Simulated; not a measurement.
# Ni4Au2Te4, r2SCAN: a self-consistent calculation at fixed positions

Program: an electronic-structure code (development build), plane waves with its own PAW datasets. The cell is a known structure type with other elements put in, at an estimated volume. It was generated, and needn't be a real material.

## Input

Lengths are in Å, energies in eV and positions fractional. Keys for the starting density, mixing and convergence are left out.

```yaml
crystal:
  lattice:
    - [1.884573, 3.264173, 0.0]
    - [-1.884573, 3.264173, 0.0]
    - [0.0, 0.0, 15.120937]
  atoms:
    - { symbol: Ni, position: [0.0, 0.0, 0.1657] }
    - { symbol: Ni, position: [0.0, 0.0, 0.6657] }
    - { symbol: Ni, position: [0.0, 0.0, 0.3343] }
    - { symbol: Ni, position: [0.0, 0.0, 0.8343] }
    - { symbol: Au, position: [0.33333, 0.33334, 0.25] }
    - { symbol: Au, position: [0.66666, 0.66667, 0.75] }
    - { symbol: Te, position: [0.33333, 0.33334, 0.58704] }
    - { symbol: Te, position: [0.66666, 0.66667, 0.08704] }
    - { symbol: Te, position: [0.33333, 0.33334, 0.91296] }
    - { symbol: Te, position: [0.66667, 0.66667, 0.41296] }
kpoints:
  mp_grid: { grid: [6, 6, 2], shift: [0.0, 0.0, 0.0] }
magnetization:
  spin_polarized: false
scf:
  occupations: { method: methfessel_paxton, width: 0.126 }
  lower_state_search: "off"
hamiltonian:
  pseudopotentials: { kind: paw }
  xc: r2scan
basis:
  ecutwfc: 500
```

## Result

- Free energy: -77687.6105 eV per cell, -7768.7610 eV per atom (its zero depends on the PAW datasets)
- Energy extrapolated to zero smearing: -77687.6090 eV per cell
- Valence electrons: 174
- k-points at the start of the run: 14
- Spin: not polarised

Electrons near each atom are the smooth valence density's integral over a sphere (radii in Å: Ni 1.38, Au 1.40, Te 1.40). The spheres may overlap, only waves up to 11 Å⁻¹ are summed, and the values aren't ionic charges.

| Atom | Electrons |
|---|---|
| Ni 1 | 18.04 |
| Ni 2 | 18.04 |
| Ni 3 | 18.04 |
| Ni 4 | 18.04 |
| Au 5 | 18.06 |
| Au 6 | 18.06 |
| Te 7 | 14.15 |
| Te 8 | 14.15 |
| Te 9 | 14.15 |
| Te 10 | 14.15 |

Long-wave Fourier components of the smooth valence density, as its integral over the cell times exp(-iG·r), in electrons:

| h k l | d, Å | Re | Im |
|---|---|---|---|
| 0 0 2 | 7.561 | -41.9 | 0.00 |
| 0 0 4 | 3.780 | -29.3 | 0.00 |
| 1 1 0 | 3.264 | 24.1 | 0.00 |
| 0 1 0 | 3.264 | 24.1 | 0.00 |
| 1 0 0 | 3.264 | 24.1 | 0.00 |
| 1 1 1 | 3.191 | 3.62 | 0.00 |
| 1 1 -1 | 3.191 | -3.62 | 0.00 |
| 0 1 1 | 3.191 | -3.62 | 0.00 |
| 0 1 -1 | 3.191 | 3.62 | 0.00 |
| 1 0 1 | 3.191 | -3.62 | 0.00 |
| 1 0 -1 | 3.191 | 3.62 | 0.00 |
| 1 1 2 | 2.997 | -23.5 | 0.00 |
| 1 1 -2 | 2.997 | -23.5 | 0.00 |
| 0 1 2 | 2.997 | -23.5 | 0.00 |

This state isn't known to be the ground state.
